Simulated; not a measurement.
# Pt5NdReRu2O6, r2SCAN: a self-consistent calculation at fixed positions

Program: an electronic-structure code (development build), plane waves with its own PAW datasets. The cell is a stack of two films. It was generated, and needn't be a real material.

## Input

Lengths are in Å, energies in eV and positions fractional. Keys for the starting density, mixing and convergence are left out.

```yaml
crystal:
  lattice:
    - [4.456896, 0.133013, -0.036688]
    - [-0.166517, -5.557498, -0.156838]
    - [-0.086547, 0.295538, 10.490108]
  atoms:
    - { symbol: Pt, position: [0.88687, 0.984264, 0.196515] }
    - { symbol: Pt, position: [0.864571, 0.400164, 0.33623] }
    - { symbol: Pt, position: [0.371791, 0.199467, 0.272219] }
    - { symbol: Pt, position: [0.372043, 0.703053, 0.263175] }
    - { symbol: Pt, position: [0.395652, 0.932286, 0.075489] }
    - { symbol: Nd, position: [0.903922, 0.410165, 0.063004] }
    - { symbol: Re, position: [0.994237, 0.338713, 0.712514] }
    - { symbol: Ru, position: [0.722103, 0.877525, 0.523042] }
    - { symbol: Ru, position: [0.245526, 0.846897, 0.867148] }
    - { symbol: O, position: [0.237708, 0.355514, 0.850545] }
    - { symbol: O, position: [0.258475, 0.590143, 0.625474] }
    - { symbol: O, position: [0.218562, 0.083178, 0.602614] }
    - { symbol: O, position: [0.776171, 0.617272, 0.772633] }
    - { symbol: O, position: [0.764369, 0.132261, 0.778119] }
    - { symbol: O, position: [0.764711, 0.33481, 0.53196] }
kpoints:
  mp_grid: { grid: [4, 3, 2], shift: [0.0, 0.5, 0.5] }
magnetization:
  spin_polarized: false
scf:
  occupations: { method: fermi_dirac, width: 0.0363 }
  lower_state_search: standard
hamiltonian:
  pseudopotentials: { kind: paw }
  xc: r2scan
basis:
  ecutwfc: 500
```

## Result

- Free energy: -96082.4818 eV per cell, -6405.4988 eV per atom (its zero depends on the PAW datasets)
- Energy extrapolated to zero smearing: -96082.3996 eV per cell
- Valence electrons: 187
- k-points at the start of the run: 12
- Spin: not polarised

Electrons near each atom are the smooth valence density's integral over a sphere (radii in Å: Pt 1.40, Nd 1.40, Re 1.40, Ru 1.40, O 0.95). The spheres may overlap, only waves up to 11 Å⁻¹ are summed, and the values aren't ionic charges.

| Atom | Electrons |
|---|---|
| Pt 1 | 17.22 |
| Pt 2 | 17.00 |
| Pt 3 | 17.23 |
| Pt 4 | 17.00 |
| Pt 5 | 17.44 |
| Nd 6 | 11.42 |
| Re 7 | 14.83 |
| Ru 8 | 14.23 |
| Ru 9 | 14.68 |
| O 10 | 5.72 |
| O 11 | 5.47 |
| O 12 | 5.45 |
| O 13 | 5.54 |
| O 14 | 5.82 |
| O 15 | 5.50 |

Long-wave Fourier components of the smooth valence density, as its integral over the cell times exp(-iG·r), in electrons:

| h k l | d, Å | Re | Im |
|---|---|---|---|
| 0 0 1 | 10.476 | 2.70 | -25.6 |
| 0 1 0 | 5.543 | 12.7 | -5.77 |
| 0 0 2 | 5.238 | -36.8 | -9.38 |
| 0 1 -1 | 5.020 | 13.1 | 18.7 |
| 0 1 1 | 4.788 | 11.6 | -1.16 |
| 1 0 0 | 4.450 | 8.95 | -3.74 |
| 1 0 -1 | 4.124 | -5.06 | -36.5 |
| 1 0 1 | 4.068 | -0.26 | -5.85 |
| 0 1 -2 | 3.921 | 7.20 | 30.1 |
| 0 1 2 | 3.703 | 10.6 | -3.49 |
| 1 -1 0 | 3.578 | -30.5 | 12.7 |
| 0 0 3 | 3.492 | -6.06 | 17.5 |
| 1 0 -2 | 3.424 | -11.8 | 13.6 |
| 1 -1 1 | 3.408 | -17.0 | -8.52 |

This state isn't known to be the ground state.
